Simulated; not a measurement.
# Lu4Si4Al2, a composed functional: a self-consistent calculation at fixed positions

Program: an electronic-structure code (development build), plane waves with its own PAW datasets. The cell is strained, with displaced atoms. It was generated, and needn't be a real material.

## Input

Lengths are in Å, energies in eV and positions fractional. Keys for the starting density, mixing and convergence are left out.

```yaml
crystal:
  lattice:
    - [-4.16494, 2.803387, 5.859757]
    - [4.186282, -2.788776, 1.961325]
    - [4.175838, 2.780557, 1.971663]
  atoms:
    - { symbol: Lu, position: [0.401925, 0.103674, 0.69796] }
    - { symbol: Lu, position: [0.898601, 0.606187, 0.705762] }
    - { symbol: Lu, position: [0.115991, 0.395547, 0.292672] }
    - { symbol: Lu, position: [0.605272, 0.899245, 0.268597] }
    - { symbol: Si, position: [0.252268, 0.961503, 0.288011] }
    - { symbol: Si, position: [0.749456, 0.456037, 0.302949] }
    - { symbol: Si, position: [0.267429, 0.535996, 0.705508] }
    - { symbol: Si, position: [0.754805, 0.038022, 0.716432] }
    - { symbol: Al, position: [0.988909, 0.994186, 0.020893] }
    - { symbol: Al, position: [0.49529, 0.491572, 0.004364] }
kpoints:
  mp_grid: { grid: [3, 4, 4], shift: [0.5, 0.5, 0.5] }
magnetization:
  spin_polarized: false
scf:
  occupations: { method: fermi_dirac, width: 0.0402 }
  lower_state_search: "off"
hamiltonian:
  pseudopotentials: { kind: paw }
  xc: { exchange: r2scan, correlation: pbe }
basis:
  ecutwfc: 500
```

## Result

- Free energy: -62610.5803 eV per cell, -6261.0580 eV per atom (its zero depends on the PAW datasets)
- Energy extrapolated to zero smearing: -62610.5670 eV per cell
- Valence electrons: 122
- k-points at the start of the run: 24
- Spin: not polarised

Electrons near each atom are the smooth valence density's integral over a sphere (radii in Å: Lu 1.40, Si 1.40, Al 1.40). The spheres may overlap, only waves up to 11 Å⁻¹ are summed, and the values aren't ionic charges.

| Atom | Electrons |
|---|---|
| Lu 1 | 23.00 |
| Lu 2 | 22.96 |
| Lu 3 | 22.97 |
| Lu 4 | 23.01 |
| Si 5 | 3.70 |
| Si 6 | 3.70 |
| Si 7 | 3.68 |
| Si 8 | 3.71 |
| Al 9 | 2.28 |
| Al 10 | 2.33 |

Long-wave Fourier components of the smooth valence density, as its integral over the cell times exp(-iG·r), in electrons:

| h k l | d, Å | Re | Im |
|---|---|---|---|
| 1 0 0 | 7.068 | -1.61 | -0.70 |
| 1 -1 0 | 4.641 | -20.3 | 0.68 |
| 0 0 1 | 4.625 | -19.9 | -1.24 |
| 0 1 1 | 4.547 | 1.48 | 1.46 |
| 1 0 1 | 4.385 | -2.53 | 3.66 |
| 0 1 0 | 4.378 | 0.51 | -0.26 |
| 1 -1 -1 | 4.176 | -59.2 | 5.76 |
| 1 1 1 | 3.549 | 14.2 | 0.44 |
| 2 0 0 | 3.534 | 13.7 | -0.47 |
| 2 -1 0 | 3.521 | 3.69 | -1.16 |
| 1 0 -1 | 3.503 | -0.03 | 1.38 |
| 2 0 1 | 3.206 | -68.6 | 0.89 |
| 1 1 0 | 3.195 | -68.3 | 3.09 |
| 2 -1 -1 | 3.066 | -0.32 | -1.61 |

This state isn't known to be the ground state.
